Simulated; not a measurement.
# TiS2Li, PBE: a self-consistent calculation at fixed positions

Program: an electronic-structure code (development build), plane waves with its own PAW datasets. The cell is strained, with displaced atoms. It was generated, and needn't be a real material.

## Input

Lengths are in Å, energies in eV and positions fractional. Keys for the starting density, mixing and convergence are left out.

```yaml
crystal:
  lattice:
    - [1.698214, 2.942599, 0.012195]
    - [-1.696206, 2.94144, 0.057304]
    - [-0.080698, 0.071781, 5.938238]
  atoms:
    - { symbol: Ti, position: [0.049263, 0.961181, 0.035133] }
    - { symbol: S, position: [0.295154, 0.301398, 0.230502] }
    - { symbol: S, position: [0.646774, 0.706886, 0.774143] }
    - { symbol: Li, position: [0.007121, 0.990311, 0.514556] }
kpoints:
  mp_grid: { grid: [6, 6, 3], shift: [0.5, 0.0, 0.0] }
magnetization:
  spin_polarized: false
scf:
  occupations: { method: fermi_dirac }
  lower_state_search: "off"
hamiltonian:
  pseudopotentials: { kind: paw }
  xc: pbe
basis:
  ecutwfc: 420
```

## Result

- Free energy: -4513.2585 eV per cell, -1128.3146 eV per atom (its zero depends on the PAW datasets)
- Energy extrapolated to zero smearing: -4513.2225 eV per cell
- Valence electrons: 27
- k-points at the start of the run: 54
- Spin: not polarised

Electrons near each atom are the smooth valence density's integral over a sphere (radii in Å: Ti 1.40, S 1.32, Li 1.40). The spheres may overlap, only waves up to 11 Å⁻¹ are summed, and the values aren't ionic charges.

| Atom | Electrons |
|---|---|
| Ti 1 | 11.50 |
| S 2 | 5.75 |
| S 3 | 5.48 |
| Li 4 | 2.96 |

Long-wave Fourier components of the smooth valence density, as its integral over the cell times exp(-iG·r), in electrons:

| h k l | d, Å | Re | Im |
|---|---|---|---|
| 0 0 1 | 5.935 | 8.88 | -2.00 |
| 0 0 2 | 2.968 | 3.26 | -3.31 |
| 1 1 0 | 2.941 | 5.32 | -1.05 |
| 1 0 0 | 2.941 | 6.43 | -2.75 |
| 0 1 0 | 2.938 | 7.33 | 1.90 |
| 0 1 1 | 2.671 | 0.66 | 0.38 |
| 1 1 1 | 2.661 | 7.00 | -1.38 |
| 1 0 -1 | 2.647 | 8.17 | 0.00 |
| 1 0 1 | 2.623 | 0.09 | -3.78 |
| 1 1 -1 | 2.611 | 1.58 | 0.25 |
| 0 1 -1 | 2.597 | 7.68 | 2.58 |
| 0 1 2 | 2.126 | 6.61 | -1.16 |
| 1 1 2 | 2.115 | 7.84 | -2.52 |
| 1 0 -2 | 2.101 | 7.92 | 1.24 |

This state isn't known to be the ground state.
